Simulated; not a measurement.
# F2Hf2S2, PBE: a self-consistent calculation at fixed positions

Program: an electronic-structure code (development build), plane waves with its own PAW datasets. The cell is a known structure type with other elements put in, then strained and with its atoms displaced. It was generated, and needn't be a real material.

## Input

Lengths are in Å, energies in eV and positions fractional. Keys for the starting density, mixing and convergence are left out.

```yaml
crystal:
  lattice:
    - [3.44262, 0.01219, -0.027391]
    - [0.01219, 3.427322, -0.000916]
    - [-0.060244, -0.002015, 7.495439]
  atoms:
    - { symbol: F, position: [0.016977, 0.998171, 0.003406] }
    - { symbol: F, position: [0.496811, 0.50198, 0.99792] }
    - { symbol: Hf, position: [0.007301, 0.530105, 0.278843] }
    - { symbol: Hf, position: [0.505144, 0.987431, 0.720524] }
    - { symbol: S, position: [0.005735, 0.504769, 0.614682] }
    - { symbol: S, position: [0.476569, 0.989021, 0.392141] }
kpoints:
  mp_grid: { grid: [5, 5, 3], shift: [0.5, 0.5, 0.5] }
magnetization:
  spin_polarized: false
scf:
  occupations: { method: cold, width: 0.075 }
  lower_state_search: "off"
hamiltonian:
  pseudopotentials: { kind: paw }
  xc: pbe
basis:
  ecutwfc: 420
```

## Result

- Free energy: -34868.0854 eV per cell, -5811.3476 eV per atom (its zero depends on the PAW datasets)
- Energy extrapolated to zero smearing: -34868.0851 eV per cell
- Valence electrons: 78
- k-points at the start of the run: 38
- Spin: not polarised

Electrons near each atom are the smooth valence density's integral over a sphere (radii in Å: F 0.96, Hf 1.40, S 1.32). The spheres may overlap, only waves up to 11 Å⁻¹ are summed, and the values aren't ionic charges.

| Atom | Electrons |
|---|---|
| F 1 | 6.63 |
| F 2 | 6.63 |
| Hf 3 | 23.97 |
| Hf 4 | 23.99 |
| S 5 | 5.74 |
| S 6 | 5.77 |

Long-wave Fourier components of the smooth valence density, as its integral over the cell times exp(-iG·r), in electrons:

| h k l | d, Å | Re | Im |
|---|---|---|---|
| 0 0 1 | 7.495 | -3.22 | 0.09 |
| 0 0 2 | 3.747 | -23.2 | -0.29 |
| 1 0 0 | 3.442 | -0.01 | -1.61 |
| 0 1 0 | 3.427 | 0.27 | 5.50 |
| 1 0 -1 | 3.147 | 1.69 | 31.3 |
| 0 1 -1 | 3.117 | -2.18 | -31.7 |
| 0 1 1 | 3.116 | 1.79 | 29.7 |
| 1 0 1 | 3.109 | -1.49 | -31.6 |
| 1 0 -2 | 2.555 | -0.88 | -7.62 |
| 0 1 -2 | 2.530 | 0.68 | 4.01 |
| 0 1 2 | 2.529 | -0.69 | -11.4 |
| 1 0 2 | 2.515 | 0.42 | 6.67 |
| 0 0 3 | 2.498 | 28.0 | -0.15 |
| 1 1 0 | 2.437 | -23.0 | 2.08 |

This state isn't known to be the ground state.
